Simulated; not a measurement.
# V2Ca6N6, PBE: a self-consistent calculation at fixed positions

Program: an electronic-structure code (development build), plane waves with its own PAW datasets. The cell matches entry 1005057 of the Crystallography Open Database, at 1.010 times its volume per atom.

## Input

Lengths are in Å, energies in eV and positions fractional. Keys for the starting density, mixing and convergence are left out.

```yaml
crystal:
  lattice:
    - [6.740536, 0.0, 0.0]
    - [0.0, 5.081744, 0.0]
    - [1.300591, 0.0, 6.616934]
  atoms:
    - { symbol: V, position: [0.8028, 0.25, 0.3028] }
    - { symbol: V, position: [0.1972, 0.75, 0.6972] }
    - { symbol: Ca, position: [0.3915, 0.25, 0.8915] }
    - { symbol: Ca, position: [0.6085, 0.75, 0.1085] }
    - { symbol: Ca, position: [0.9021, 0.25, 0.8297] }
    - { symbol: Ca, position: [0.0979, 0.75, 0.1703] }
    - { symbol: Ca, position: [0.3298, 0.25, 0.4022] }
    - { symbol: Ca, position: [0.6702, 0.75, 0.5978] }
    - { symbol: "N", position: [0.6268, 0.25, 0.1271] }
    - { symbol: "N", position: [0.3732, 0.75, 0.8729] }
    - { symbol: "N", position: [0.318, 0.75, 0.4315] }
    - { symbol: "N", position: [0.682, 0.25, 0.5685] }
    - { symbol: "N", position: [0.9317, 0.75, 0.8159] }
    - { symbol: "N", position: [0.0683, 0.25, 0.1841] }
kpoints:
  mp_grid: { grid: [3, 4, 3], shift: [0.0, 0.0, 0.0] }
magnetization:
  spin_polarized: false
scf:
  occupations: { method: fermi_dirac }
  lower_state_search: "off"
hamiltonian:
  pseudopotentials: { kind: paw }
  xc: pbe
basis:
  ecutwfc: 420
```

## Result

- Free energy: -19044.8527 eV per cell, -1360.3466 eV per atom (its zero depends on the PAW datasets)
- Energy extrapolated to zero smearing: -19044.8455 eV per cell
- Valence electrons: 116
- k-points at the start of the run: 15
- Spin: not polarised

Electrons near each atom are the smooth valence density's integral over a sphere (radii in Å: V 1.40, Ca 1.40, N 1.02). The spheres may overlap, only waves up to 11 Å⁻¹ are summed, and the values aren't ionic charges.

| Atom | Electrons |
|---|---|
| V 1 | 13.39 |
| V 2 | 13.39 |
| Ca 3 | 8.56 |
| Ca 4 | 8.56 |
| Ca 5 | 8.56 |
| Ca 6 | 8.56 |
| Ca 7 | 8.56 |
| Ca 8 | 8.56 |
| N 9 | 4.89 |
| N 10 | 4.89 |
| N 11 | 4.83 |
| N 12 | 4.83 |
| N 13 | 4.83 |
| N 14 | 4.83 |

Long-wave Fourier components of the smooth valence density, as the integral over the cell of the density times exp(-iG·r), in electrons:

| h k l | d, Å | Re | Im |
|---|---|---|---|
| 0 0 1 | 6.617 | 1.71 | 0.00 |
| 1 0 0 | 6.614 | -1.85 | 0.00 |
| 1 0 1 | 5.207 | 10.6 | 0.00 |
| 1 0 -1 | 4.283 | -4.52 | 0.00 |
| 0 1 1 | 4.030 | -16.0 | 0.00 |
| 0 1 -1 | 4.030 | 16.0 | 0.00 |
| 1 1 0 | 4.030 | 15.9 | 0.00 |
| 1 -1 0 | 4.030 | -15.9 | 0.00 |
| 1 1 1 | 3.637 | -6.33 | 0.00 |
| 1 -1 1 | 3.637 | 6.33 | 0.00 |
| 0 0 2 | 3.308 | -14.4 | 0.00 |
| 2 0 0 | 3.307 | -14.2 | 0.00 |
| 1 1 -1 | 3.275 | 0.07 | 0.00 |
| 1 -1 -1 | 3.275 | -0.07 | 0.00 |

This state isn't known to be the ground state.
